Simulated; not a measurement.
# Ca2O2, PBE: a self-consistent calculation at fixed positions

Program: an electronic-structure code (development build), plane waves with its own PAW datasets. The cell is a known structure type with other elements put in, then strained and with its atoms displaced. It was generated, and needn't be a real material.

## Input

Lengths are in Å, energies in eV and positions fractional. Keys for the starting density, mixing and convergence are left out.

```yaml
crystal:
  lattice:
    - [1.736608, 3.126638, 0.009451]
    - [-1.778358, 3.150742, 0.028506]
    - [-0.030903, 0.035542, 5.73069]
  atoms:
    - { symbol: Ca, position: [0.350436, 0.336696, 0.996757] }
    - { symbol: Ca, position: [0.666346, 0.65913, 0.501333] }
    - { symbol: O, position: [0.34248, 0.319911, 0.377194] }
    - { symbol: O, position: [0.688671, 0.654712, 0.880862] }
kpoints:
  mp_grid: { grid: [6, 6, 3], shift: [0.0, 0.5, 0.0] }
magnetization:
  spin_polarized: false
scf:
  occupations: { method: fermi_dirac }
  lower_state_search: "off"
hamiltonian:
  pseudopotentials: { kind: paw }
  xc: pbe
basis:
  ecutwfc: 420
```

## Result

- Free energy: -4774.5449 eV per cell, -1193.6362 eV per atom (its zero depends on the PAW datasets)
- Energy extrapolated to zero smearing: -4774.5449 eV per cell
- Valence electrons: 32
- k-points at the start of the run: 54
- Spin: not polarised

Electrons near each atom are the smooth valence density's integral over a sphere (radii in Å: Ca 1.40, O 0.95). The spheres may overlap, only waves up to 11 Å⁻¹ are summed, and the values aren't ionic charges.

| Atom | Electrons |
|---|---|
| Ca 1 | 8.94 |
| Ca 2 | 8.92 |
| O 3 | 5.72 |
| O 4 | 5.73 |

Long-wave Fourier components of the smooth valence density, as its integral over the cell times exp(-iG·r), in electrons:

| h k l | d, Å | Re | Im |
|---|---|---|---|
| 0 0 1 | 5.730 | 0.09 | 0.13 |
| 1 1 0 | 3.138 | -10.2 | 0.28 |
| 0 1 0 | 3.084 | -10.9 | -0.47 |
| 1 0 0 | 3.049 | -10.7 | 0.77 |
| 0 0 2 | 2.865 | 11.4 | 9.19 |
| 1 1 1 | 2.767 | 5.28 | 4.20 |
| 1 1 -1 | 2.739 | -4.75 | 4.39 |
| 0 1 1 | 2.733 | -5.47 | -3.97 |
| 0 1 -1 | 2.699 | 4.72 | -3.01 |
| 1 0 -1 | 2.696 | 5.20 | -3.68 |
| 1 0 1 | 2.688 | -5.10 | -2.76 |
| 1 1 2 | 2.129 | -3.83 | -3.53 |
| 0 1 2 | 2.115 | -3.92 | -3.19 |
| 1 1 -2 | 2.103 | -3.22 | 3.48 |

This state isn't known to be the ground state.
